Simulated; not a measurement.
# Co3S2Sn2, r2SCAN: a self-consistent calculation at fixed positions

Program: an electronic-structure code (development build), plane waves with its own PAW datasets. The cell is strained, with displaced atoms. It was generated, and needn't be a real material.

## Input

Lengths are in Å, energies in eV and positions fractional. Keys for the starting density, mixing and convergence are left out.

```yaml
crystal:
  lattice:
    - [2.671548, 4.635537, 0.007182]
    - [-2.711164, 4.658409, 0.022761]
    - [0.00048, -3.083858, 4.374675]
  atoms:
    - { symbol: Co, position: [0.996552, 0.003991, 0.494563] }
    - { symbol: Co, position: [0.493881, 0.991227, 0.489265] }
    - { symbol: Co, position: [0.993106, 0.482535, 0.499358] }
    - { symbol: S, position: [0.273525, 0.285803, 0.825212] }
    - { symbol: S, position: [0.706301, 0.732453, 0.141704] }
    - { symbol: Sn, position: [0.502344, 0.496722, 0.500249] }
    - { symbol: Sn, position: [0.005756, 0.000468, 0.009775] }
kpoints:
  mp_grid: { grid: [4, 4, 4], shift: [0.5, 0.5, 0.5] }
magnetization:
  spin_polarized: false
scf:
  occupations: { method: fermi_dirac }
  lower_state_search: "off"
hamiltonian:
  pseudopotentials: { kind: paw }
  xc: r2scan
basis:
  ecutwfc: 500
```

## Result

- Free energy: -29285.1797 eV per cell, -4183.5971 eV per atom (its zero depends on the PAW datasets)
- Energy extrapolated to zero smearing: -29285.1030 eV per cell
- Valence electrons: 91
- k-points at the start of the run: 32
- Spin: not polarised

Electrons near each atom are the smooth valence density's integral over a sphere (radii in Å: Co 1.39, S 1.32, Sn 1.40). The spheres may overlap, only waves up to 11 Å⁻¹ are summed, and the values aren't ionic charges.

| Atom | Electrons |
|---|---|
| Co 1 | 17.23 |
| Co 2 | 17.25 |
| Co 3 | 17.27 |
| S 4 | 5.83 |
| S 5 | 5.59 |
| Sn 6 | 12.31 |
| Sn 7 | 12.28 |

Long-wave Fourier components of the smooth valence density, as its integral over the cell times exp(-iG·r), in electrons:

| h k l | d, Å | Re | Im |
|---|---|---|---|
| 0 1 0 | 4.417 | 13.4 | -1.35 |
| 0 0 1 | 4.385 | -39.6 | -1.72 |
| 1 0 0 | 4.374 | 12.9 | 0.06 |
| 1 1 -1 | 4.373 | 12.9 | 3.44 |
| 1 1 0 | 3.807 | -1.04 | -3.89 |
| 0 1 -1 | 3.796 | -1.16 | 4.32 |
| 1 0 -1 | 3.795 | -1.28 | -0.39 |
| 0 1 1 | 2.700 | 5.91 | -0.39 |
| 1 2 -1 | 2.695 | 7.30 | -1.68 |
| 1 -1 0 | 2.691 | 6.91 | 1.57 |
| 1 0 1 | 2.681 | 5.57 | -0.27 |
| 1 1 -2 | 2.676 | 5.72 | -2.06 |
| 2 1 -1 | 2.675 | 6.65 | 1.40 |
| 1 2 0 | 2.305 | 12.0 | 0.41 |

This state isn't known to be the ground state.
